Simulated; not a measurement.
# Al4O6, r2SCAN: a self-consistent calculation at fixed positions

Program: an electronic-structure code (development build), plane waves with its own PAW datasets. The cell is strained, with displaced atoms. It was generated, and needn't be a real material.

## Input

Lengths are in Å, energies in eV and positions fractional. Keys for the starting density, mixing and convergence are left out.

```yaml
crystal:
  lattice:
    - [2.612945, 4.216661, 0.040519]
    - [-2.501034, 4.152049, 0.060987]
    - [-0.055994, -2.736055, 4.411641]
  atoms:
    - { symbol: Al, position: [0.357049, 0.352932, 0.044637] }
    - { symbol: Al, position: [0.142476, 0.147199, 0.432391] }
    - { symbol: Al, position: [0.648188, 0.652588, 0.941701] }
    - { symbol: Al, position: [0.864734, 0.863067, 0.575069] }
    - { symbol: O, position: [0.559346, 0.934317, 0.736992] }
    - { symbol: O, position: [0.239935, 0.564881, 0.748697] }
    - { symbol: O, position: [0.951639, 0.247228, 0.753623] }
    - { symbol: O, position: [0.44437, 0.055123, 0.245817] }
    - { symbol: O, position: [0.743844, 0.446566, 0.260869] }
    - { symbol: O, position: [0.05745, 0.738925, 0.249514] }
kpoints:
  mp_grid: { grid: [4, 4, 4], shift: [0.5, 0.5, 0.5] }
magnetization:
  spin_polarized: false
scf:
  occupations: { method: fermi_dirac, width: 0.1024 }
  lower_state_search: "off"
hamiltonian:
  pseudopotentials: { kind: paw }
  xc: r2scan
basis:
  ecutwfc: 500
```

## Result

- Free energy: -5589.3431 eV per cell, -558.9343 eV per atom (its zero depends on the PAW datasets)
- Energy extrapolated to zero smearing: -5589.3431 eV per cell
- Valence electrons: 48
- k-points at the start of the run: 32
- Spin: not polarised

Electrons near each atom are the smooth valence density's integral over a sphere (radii in Å: Al 1.40, O 0.95). The spheres may overlap, only waves up to 11 Å⁻¹ are summed, and the values aren't ionic charges.

| Atom | Electrons |
|---|---|
| Al 1 | 3.21 |
| Al 2 | 3.02 |
| Al 3 | 3.03 |
| Al 4 | 3.34 |
| O 5 | 5.87 |
| O 6 | 5.87 |
| O 7 | 5.86 |
| O 8 | 5.84 |
| O 9 | 5.85 |
| O 10 | 5.84 |

Long-wave Fourier components of the smooth valence density, as its integral over the cell times exp(-iG·r), in electrons:

| h k l | d, Å | Re | Im |
|---|---|---|---|
| 0 0 1 | 4.444 | -0.46 | 0.09 |
| 1 0 0 | 4.197 | 0.28 | -0.17 |
| 0 1 0 | 4.127 | -0.20 | 0.65 |
| 1 1 -1 | 3.963 | -0.17 | 0.24 |
| 1 0 -1 | 3.671 | -3.74 | -1.14 |
| 0 1 -1 | 3.588 | -3.33 | -0.62 |
| 1 1 0 | 3.582 | -4.16 | -0.07 |
| 1 0 1 | 2.667 | 2.31 | 0.18 |
| 0 1 1 | 2.663 | 1.65 | 0.20 |
| 1 1 -2 | 2.576 | 1.55 | -1.03 |
| 1 -1 0 | 2.556 | -11.3 | 0.24 |
| 2 1 -1 | 2.475 | -11.7 | -0.20 |
| 1 2 -1 | 2.421 | -10.3 | -0.24 |
| 1 0 -2 | 2.277 | 0.19 | -0.67 |

This state isn't known to be the ground state.
